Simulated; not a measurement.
# Br2Cu6S6, PBE: a self-consistent calculation at fixed positions

Program: an electronic-structure code (development build), plane waves with its own PAW datasets. The cell is a slab in vacuum. It was generated, and needn't be a real material.

## Input

Lengths are in Å, energies in eV and positions fractional. Keys for the starting density, mixing and convergence are left out.

```yaml
crystal:
  lattice:
    - [6.438125, 0.0, 0.0]
    - [-0.372523, 6.368309, 0.0]
    - [0.0, 0.0, 16.725223]
  atoms:
    - { symbol: Br, position: [0.196922, 0.156231, 0.089183] }
    - { symbol: Br, position: [0.733806, 0.730527, 0.314711] }
    - { symbol: Cu, position: [0.399221, 0.492253, 0.090938] }
    - { symbol: Cu, position: [0.161144, 0.355977, 0.187987] }
    - { symbol: Cu, position: [0.503542, 0.20406, 0.135146] }
    - { symbol: Cu, position: [0.509929, 0.405513, 0.300618] }
    - { symbol: Cu, position: [0.749732, 0.539745, 0.176325] }
    - { symbol: Cu, position: [0.415939, 0.682541, 0.228936] }
    - { symbol: S, position: [0.08824, 0.685591, 0.131416] }
    - { symbol: S, position: [0.271492, 0.107814, 0.286694] }
    - { symbol: S, position: [0.766543, 0.358793, 0.041714] }
    - { symbol: S, position: [0.816307, 0.22748, 0.243968] }
    - { symbol: S, position: [0.571306, 0.828981, 0.097834] }
    - { symbol: S, position: [0.229078, 0.508666, 0.322186] }
kpoints:
  mp_grid: { grid: [3, 3, 1], shift: [0.0, 0.0, 0.0] }
magnetization:
  spin_polarized: false
scf:
  occupations: { method: fermi_dirac }
  lower_state_search: "off"
hamiltonian:
  pseudopotentials: { kind: paw }
  xc: pbe
basis:
  ecutwfc: 420
```

## Result

- Free energy: -50724.7282 eV per cell, -3623.1949 eV per atom (its zero depends on the PAW datasets)
- Energy extrapolated to zero smearing: -50724.5074 eV per cell
- Valence electrons: 164
- k-points at the start of the run: 5
- Spin: not polarised

Electrons near each atom are the smooth valence density's integral over a sphere (radii in Å: Br 1.40, Cu 1.40, S 1.32). The spheres may overlap, only waves up to 11 Å⁻¹ are summed, and the values aren't ionic charges.

| Atom | Electrons |
|---|---|
| Br 1 | 6.51 |
| Br 2 | 6.07 |
| Cu 3 | 18.84 |
| Cu 4 | 19.08 |
| Cu 5 | 18.98 |
| Cu 6 | 19.03 |
| Cu 7 | 18.59 |
| Cu 8 | 18.76 |
| S 9 | 5.13 |
| S 10 | 5.07 |
| S 11 | 5.02 |
| S 12 | 5.16 |
| S 13 | 5.13 |
| S 14 | 5.46 |

Long-wave Fourier components of the smooth valence density, as its integral over the cell times exp(-iG·r), in electrons:

| h k l | d, Å | Re | Im |
|---|---|---|---|
| 0 0 1 | 16.725 | 54.1 | -131 |
| 0 0 2 | 8.363 | -59.9 | -63.9 |
| 1 0 0 | 6.427 | -52.0 | -15.6 |
| 0 1 0 | 6.368 | -63.3 | -22.8 |
| 1 0 1 | 5.999 | -27.8 | 34.6 |
| 1 0 -1 | 5.999 | -2.40 | -47.2 |
| 0 1 1 | 5.952 | -33.3 | 38.9 |
| 0 1 -1 | 5.952 | -2.22 | -64.4 |
| 0 0 3 | 5.575 | -32.6 | 4.15 |
| 1 0 2 | 5.096 | 7.39 | 19.8 |
| 1 0 -2 | 5.096 | 24.9 | -9.87 |
| 0 1 2 | 5.066 | 12.9 | 21.8 |
| 0 1 -2 | 5.066 | 40.9 | -20.0 |
| 1 -1 0 | 4.662 | 30.2 | 0.27 |

This state isn't known to be the ground state.
